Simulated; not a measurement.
# Se6C2Bi4, PBE with spin-orbit coupling: a self-consistent calculation at fixed positions

Program: an electronic-structure code (development build), plane waves with its own PAW datasets. The cell is a known structure type with other elements put in, at an estimated volume. It was generated, and needn't be a real material.

## Input

Lengths are in Å, energies in eV and positions fractional. Keys for the starting density, mixing and convergence are left out.

```yaml
crystal:
  lattice:
    - [3.603678, 6.232495, 0.0]
    - [3.603678, -6.232495, 0.0]
    - [2.361689, 0.0, -6.785673]
  atoms:
    - { symbol: Se, position: [0.762, 0.244, 0.014] }
    - { symbol: Se, position: [0.244, 0.762, 0.514] }
    - { symbol: C, position: [0.454, 0.272, 0.893] }
    - { symbol: C, position: [0.272, 0.454, 0.393] }
    - { symbol: Se, position: [0.052, 0.896, 0.015] }
    - { symbol: Se, position: [0.896, 0.052, 0.515] }
    - { symbol: Bi, position: [0.788, 0.952, 0.884] }
    - { symbol: Bi, position: [0.952, 0.788, 0.384] }
    - { symbol: Bi, position: [0.628, 0.114, 0.384] }
    - { symbol: Bi, position: [0.114, 0.628, 0.884] }
    - { symbol: Se, position: [0.409, 0.591, 0.0] }
    - { symbol: Se, position: [0.591, 0.409, 0.5] }
kpoints:
  mp_grid: { grid: [3, 3, 3], shift: [0.5, 0.5, 0.5] }
magnetization:
  noncollinear: true
  spin_orbit: true
scf:
  occupations: { method: cold, width: 0.1301 }
hamiltonian:
  pseudopotentials: { kind: paw_fr }
  xc: pbe
basis:
  ecutwfc: 420
```

## Result

- Free energy: -83049.3478 eV per cell, -6920.7790 eV per atom (its zero depends on the PAW datasets)
- Energy extrapolated to zero smearing: -83049.3476 eV per cell
- Valence electrons: 164
- k-points at the start of the run: 10
- Spin: spinor wavefunctions, with every site's spin moment under 0.01 μB

Electrons near each atom are the smooth valence density's integral over a sphere (radii in Å: Se 1.40, C 1.06, Bi 1.40). The spheres may overlap, only waves up to 11 Å⁻¹ are summed, and the values aren't ionic charges.

| Atom | Electrons |
|---|---|
| Se 1 | 15.28 |
| Se 2 | 15.28 |
| C 3 | 3.00 |
| C 4 | 3.00 |
| Se 5 | 15.37 |
| Se 6 | 15.37 |
| Bi 7 | 13.25 |
| Bi 8 | 13.25 |
| Bi 9 | 13.22 |
| Bi 10 | 13.22 |
| Se 11 | 15.04 |
| Se 12 | 15.04 |

Long-wave Fourier components of the smooth valence density, as its integral over the cell times exp(-iG·r), in electrons:

| h k l | d, Å | Re | Im |
|---|---|---|---|
| 1 -1 0 | 6.232 | -9.78 | 0.00 |
| 0 1 0 | 5.974 | 14.1 | 16.1 |
| 1 0 0 | 5.974 | 14.1 | 16.1 |
| 0 1 1 | 5.307 | -12.2 | 0.82 |
| 1 0 1 | 5.307 | 12.2 | -0.82 |
| 1 -1 1 | 4.590 | -9.54 | 13.4 |
| 1 -1 -1 | 4.590 | 9.54 | 13.4 |
| 0 1 -1 | 3.954 | -1.46 | 7.08 |
| 1 0 -1 | 3.954 | 1.46 | -7.08 |
| 1 -2 0 | 3.546 | 0.90 | 0.41 |
| 2 -1 0 | 3.546 | 0.90 | -0.41 |
| 1 1 0 | 3.403 | 66.3 | 47.2 |
| 0 1 2 | 3.402 | -5.72 | 8.27 |
| 1 0 2 | 3.402 | -5.72 | 8.27 |

This state isn't known to be the ground state.
